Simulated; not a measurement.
# Cr2O6Tl2, PBE +U: a self-consistent calculation at fixed positions

Program: an electronic-structure code (development build), plane waves with its own PAW datasets. The cell is a known structure type with other elements put in, at an estimated volume. It was generated, and needn't be a real material.

## Input

Lengths are in Å, energies in eV and positions fractional. Keys for the starting density, mixing and convergence are left out.

```yaml
crystal:
  lattice:
    - [3.72404315, 0.0, 0.0]
    - [0.0, 3.72404315, 0.0]
    - [0.0, 0.0, 7.44808631]
  atoms:
    - { symbol: Cr, position: [0.0, 0.0, 0.0], spin: 3.0 }
    - { symbol: Cr, position: [0.0, 0.0, 0.5], spin: -3.0 }
    - { symbol: O, position: [0.5, 0.0, 0.0] }
    - { symbol: O, position: [0.5, 0.0, 0.5] }
    - { symbol: O, position: [0.0, 0.5, 0.0] }
    - { symbol: O, position: [0.0, 0.5, 0.5] }
    - { symbol: O, position: [0.0, 0.0, 0.25] }
    - { symbol: O, position: [0.0, 0.0, 0.75] }
    - { symbol: Tl, position: [0.5, 0.5, 0.25] }
    - { symbol: Tl, position: [0.5, 0.5, 0.75] }
kpoints:
  mp_grid: { grid: [5, 5, 3], shift: [0.5, 0.5, 0.5] }
magnetization:
  spin_polarized: true
scf:
  occupations: { method: gaussian, width: 0.0479 }
hamiltonian:
  pseudopotentials: { kind: paw }
  xc: pbe
  hubbard:
    sites: [{ species: Cr, l: d, u_eff: 6.0 }]
    projectors: all-electron-ortho-atomic
basis:
  ecutwfc: 420
```

## Result

- Free energy: -33035.4824 eV per cell, -3303.5482 eV per atom (its zero depends on the PAW datasets)
- Energy extrapolated to zero smearing: -33035.4815 eV per cell
- Valence electrons: 90
- k-points at the start of the run: 12
- Spin: collinear
- Total spin moment of the cell: about 0.0 μB

Electrons near each atom are the smooth valence density's integral over a sphere (radii in Å: Cr 1.40, O 0.95, Tl 1.40). The spheres may overlap, only waves up to 11 Å⁻¹ are summed, and the values aren't ionic charges. The spin moments are the program's own, from other spheres that don't overlap.

| Atom | Electrons | Spin moment, μB |
|---|---|---|
| Cr 1 | 15.25 | 2.14 |
| Cr 2 | 15.25 | -2.14 |
| O 3 | 5.75 | -0.15 |
| O 4 | 5.75 | 0.15 |
| O 5 | 5.75 | -0.15 |
| O 6 | 5.75 | 0.15 |
| O 7 | 5.76 | 0.00 |
| O 8 | 5.76 | 0.00 |
| Tl 9 | 11.09 | 0.00 |
| Tl 10 | 11.09 | 0.00 |

Long-wave Fourier components of the smooth valence density, as the integral over the cell of the density times exp(-iG·r), in electrons:

| h k l | d, Å | Re | Im |
|---|---|---|---|
| 0 0 2 | 3.724 | 14.1 | 0.00 |
| 0 1 0 | 3.724 | 14.2 | 0.00 |
| 1 0 0 | 3.724 | 14.2 | 0.00 |
| 0 1 2 | 2.633 | 20.5 | 0.00 |
| 0 1 -2 | 2.633 | 20.5 | 0.00 |
| 1 0 2 | 2.633 | 20.5 | 0.00 |
| 1 0 -2 | 2.633 | 20.5 | 0.00 |
| 1 1 0 | 2.633 | 20.6 | 0.00 |
| 1 -1 0 | 2.633 | 20.6 | 0.00 |
| 1 1 2 | 2.150 | -14.6 | 0.00 |
| 1 1 -2 | 2.150 | -14.6 | 0.00 |
| 1 -1 2 | 2.150 | -14.6 | 0.00 |
| 1 -1 -2 | 2.150 | -14.6 | 0.00 |
| 0 0 4 | 1.862 | 35.2 | 0.00 |

This state isn't known to be the ground state.
